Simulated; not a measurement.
# As3K3S6, PBEsol: a self-consistent calculation at fixed positions

Program: an electronic-structure code (development build), plane waves with its own PAW datasets. The cell is a slab in vacuum. It was generated, and needn't be a real material.

## Input

Lengths are in Å, energies in eV and positions fractional. Keys for the starting density, mixing and convergence are left out.

```yaml
crystal:
  lattice:
    - [7.497984, 0.0, 0.0]
    - [1.040685, -3.8239, 0.0]
    - [0.0, 0.0, 23.98892733]
  atoms:
    - { symbol: As, position: [0.489247, 0.451861, 0.3039711] }
    - { symbol: As, position: [0.415999, 0.977255, 0.44731224] }
    - { symbol: As, position: [0.310503, 0.51692, 0.59193666] }
    - { symbol: K, position: [0.939806, 0.687681, 0.37586998] }
    - { symbol: K, position: [0.84713, 0.298318, 0.51748309] }
    - { symbol: K, position: [0.772809, 0.792101, 0.66145653] }
    - { symbol: S, position: [0.631504, 0.370516, 0.41303523] }
    - { symbol: S, position: [0.54126, 0.881731, 0.55391843] }
    - { symbol: S, position: [0.462165, 0.430603, 0.6960289] }
    - { symbol: S, position: [0.261451, 0.054625, 0.34163202] }
    - { symbol: S, position: [0.18739, 0.591289, 0.48479746] }
    - { symbol: S, position: [0.075876, 0.13371, 0.63205126] }
kpoints:
  mp_grid: { grid: [3, 5, 1], shift: [0.5, 0.0, 0.0] }
magnetization:
  spin_polarized: false
scf:
  occupations: { method: fermi_dirac }
hamiltonian:
  pseudopotentials: { kind: paw }
  xc: pbesol
basis:
  ecutwfc: 420
efield:
  axis: 3
  dipole_correction: true
  amplitude: 0.209
```

## Result

- Free energy: -24298.2441 eV per cell, -2024.8537 eV per atom (its zero depends on the PAW datasets)
- Energy extrapolated to zero smearing: -24298.0834 eV per cell
- Valence electrons: 108
- k-points at the start of the run: 8
- Spin: not polarised

Electrons near each atom are the smooth valence density's integral over a sphere (radii in Å: As 1.40, K 1.40, S 1.32). The spheres may overlap, only waves up to 11 Å⁻¹ are summed, and the values aren't ionic charges.

| Atom | Electrons |
|---|---|
| As 1 | 13.49 |
| As 2 | 13.55 |
| As 3 | 13.48 |
| K 4 | 7.85 |
| K 5 | 7.88 |
| K 6 | 7.87 |
| S 7 | 5.16 |
| S 8 | 5.14 |
| S 9 | 4.92 |
| S 10 | 5.05 |
| S 11 | 5.14 |
| S 12 | 5.06 |

Long-wave Fourier components of the smooth valence density, as the integral over the cell of the density times exp(-iG·r), in electrons:

| h k l | d, Å | Re | Im |
|---|---|---|---|
| 0 0 1 | 23.989 | -77.1 | -5.16 |
| 0 0 2 | 11.995 | 16.1 | 2.25 |
| 0 0 3 | 7.996 | 19.0 | 4.36 |
| 1 0 0 | 7.235 | -25.2 | -12.2 |
| 1 0 1 | 6.927 | 12.5 | 19.2 |
| 1 0 -1 | 6.927 | 15.9 | 0.88 |
| 1 0 2 | 6.195 | 1.88 | -12.6 |
| 1 0 -2 | 6.195 | 4.68 | 1.80 |
| 0 0 4 | 5.997 | -12.4 | -3.88 |
| 1 0 3 | 5.365 | 2.84 | -0.99 |
| 1 0 -3 | 5.365 | -11.6 | 2.39 |
| 0 0 5 | 4.798 | -5.02 | -5.37 |
| 1 0 4 | 4.617 | -15.6 | 7.06 |
| 1 0 -4 | 4.617 | 0.44 | 0.08 |

This state isn't known to be the ground state.
